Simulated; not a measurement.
# Ca2Cr2O8, a composed functional: a self-consistent calculation at fixed positions

Program: an electronic-structure code (development build), plane waves with its own PAW datasets. The cell is disordered. It was generated, and needn't be a real material.

## Input

Lengths are in Å, energies in eV and positions fractional. Keys for the starting density, mixing and convergence are left out.

```yaml
crystal:
  lattice:
    - [5.514709, -0.293984, 0.583808]
    - [-1.107441, 5.975281, 0.126021]
    - [-0.681939, -0.537788, 5.352042]
  atoms:
    - { symbol: Ca, position: [0.252496, 0.330999, 0.320041] }
    - { symbol: Ca, position: [0.69583, 0.12858, 0.059336] }
    - { symbol: Cr, position: [0.045274, 0.498229, 0.786004] }
    - { symbol: Cr, position: [0.612778, 0.613228, 0.966282] }
    - { symbol: O, position: [0.948397, 0.104733, 0.642824] }
    - { symbol: O, position: [0.230945, 0.765548, 0.289659] }
    - { symbol: O, position: [0.120616, 0.044299, 0.927103] }
    - { symbol: O, position: [0.851766, 0.783218, 0.632129] }
    - { symbol: O, position: [0.35843, 0.270973, 0.785027] }
    - { symbol: O, position: [0.534881, 0.735315, 0.469357] }
    - { symbol: O, position: [0.299971, 0.824139, 0.954886] }
    - { symbol: O, position: [0.732057, 0.479334, 0.438952] }
kpoints:
  mp_grid: { grid: [4, 3, 4], shift: [0.5, 0.0, 0.5] }
magnetization:
  spin_polarized: false
scf:
  occupations: { method: gaussian, width: 0.2576 }
  lower_state_search: "off"
hamiltonian:
  pseudopotentials: { kind: paw }
  xc:
    exchange: { pbe: { weight: 1.0, kappa: 0.754, mu: 0.2215 } }
    correlation: pbesol
basis:
  ecutwfc: 420
```

## Result

- Free energy: -14929.2828 eV per cell, -1244.1069 eV per atom (its zero depends on the PAW datasets)
- Energy extrapolated to zero smearing: -14929.0031 eV per cell
- Valence electrons: 96
- k-points at the start of the run: 24
- Spin: not polarised

Electrons near each atom are the smooth valence density's integral over a sphere (radii in Å: Ca 1.40, Cr 1.40, O 0.95). The spheres may overlap, only waves up to 11 Å⁻¹ are summed, and the values aren't ionic charges.

| Atom | Electrons |
|---|---|
| Ca 1 | 8.37 |
| Ca 2 | 8.37 |
| Cr 3 | 12.77 |
| Cr 4 | 12.73 |
| O 5 | 5.35 |
| O 6 | 5.26 |
| O 7 | 5.32 |
| O 8 | 5.27 |
| O 9 | 5.38 |
| O 10 | 5.26 |
| O 11 | 5.36 |
| O 12 | 5.33 |

Long-wave Fourier components of the smooth valence density, as its integral over the cell times exp(-iG·r), in electrons:

| h k l | d, Å | Re | Im |
|---|---|---|---|
| 0 1 0 | 5.904 | -12.9 | 5.14 |
| 0 0 1 | 5.412 | 10.7 | 13.5 |
| 1 0 0 | 5.401 | 1.63 | -1.82 |
| 1 -1 0 | 4.545 | 8.14 | 4.42 |
| 0 1 -1 | 4.113 | 3.26 | 3.30 |
| 1 0 -1 | 3.880 | -3.73 | -15.1 |
| 0 1 1 | 3.876 | 3.59 | -3.46 |
| 1 0 1 | 3.768 | -8.80 | 11.7 |
| 1 1 0 | 3.592 | -1.61 | -9.89 |
| 1 -1 1 | 3.517 | -3.78 | 1.42 |
| 1 -1 -1 | 3.445 | -5.18 | -5.93 |
| 1 1 -1 | 3.072 | 6.29 | 5.74 |
| 0 2 0 | 2.952 | -2.62 | -8.42 |
| 1 1 1 | 2.919 | 5.25 | -13.0 |

This state isn't known to be the ground state.
